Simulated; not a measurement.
# Pb3Yb, r2SCAN: a self-consistent calculation at fixed positions

Program: an electronic-structure code (development build), plane waves with its own PAW datasets. The cell is strained, with displaced atoms. It was generated, and needn't be a real material.

## Input

Lengths are in Å, energies in eV and positions fractional. Keys for the starting density, mixing and convergence are left out.

```yaml
crystal:
  lattice:
    - [4.793827, -0.016991, 0.042883]
    - [-0.016991, 4.96544, 0.079663]
    - [0.042883, 0.079663, 4.728768]
  atoms:
    - { symbol: Pb, position: [0.935897, 0.574156, 0.42836] }
    - { symbol: Pb, position: [0.524637, 0.007743, 0.519382] }
    - { symbol: Pb, position: [0.448879, 0.531168, 0.008615] }
    - { symbol: Yb, position: [0.996437, 0.956508, 0.944021] }
kpoints:
  mp_grid: { grid: [4, 4, 4], shift: [0.5, 0.5, 0.0] }
magnetization:
  spin_polarized: true
scf:
  occupations: { method: fermi_dirac }
hamiltonian:
  pseudopotentials: { kind: paw }
  xc: r2scan
basis:
  ecutwfc: 500
```

## Result

- Free energy: -49569.1702 eV per cell, -12392.2925 eV per atom (its zero depends on the PAW datasets)
- Energy extrapolated to zero smearing: -49569.1334 eV per cell
- Valence electrons: 66
- k-points at the start of the run: 32
- Spin: collinear, with every site's spin moment under 0.01 μB

Electrons near each atom are the smooth valence density's integral over a sphere (radii in Å: Pb 1.40, Yb 1.40). The spheres may overlap, only waves up to 11 Å⁻¹ are summed, and the values aren't ionic charges.

| Atom | Electrons |
|---|---|
| Pb 1 | 12.17 |
| Pb 2 | 12.12 |
| Pb 3 | 12.10 |
| Yb 4 | 22.09 |

Long-wave Fourier components of the smooth valence density, as its integral over the cell times exp(-iG·r), in electrons:

| h k l | d, Å | Re | Im |
|---|---|---|---|
| 0 1 0 | 4.963 | 10.1 | 12.0 |
| 1 0 0 | 4.793 | 9.30 | 2.90 |
| 0 0 1 | 4.726 | 9.34 | 3.03 |
| 0 1 1 | 3.481 | 6.13 | 13.9 |
| 1 -1 0 | 3.461 | 10.5 | -5.90 |
| 1 1 0 | 3.435 | 8.43 | 8.54 |
| 1 0 1 | 3.396 | 10.7 | -4.48 |
| 0 1 -1 | 3.368 | 5.84 | -7.37 |
| 1 0 -1 | 3.335 | 8.66 | -8.56 |
| 1 1 1 | 2.827 | 32.8 | 10.5 |
| 1 -1 -1 | 2.805 | 32.2 | -2.28 |
| 1 -1 1 | 2.779 | 30.1 | 9.71 |
| 1 1 -1 | 2.732 | 34.7 | -3.50 |
| 0 2 0 | 2.482 | 27.4 | -0.02 |

This state isn't known to be the ground state.
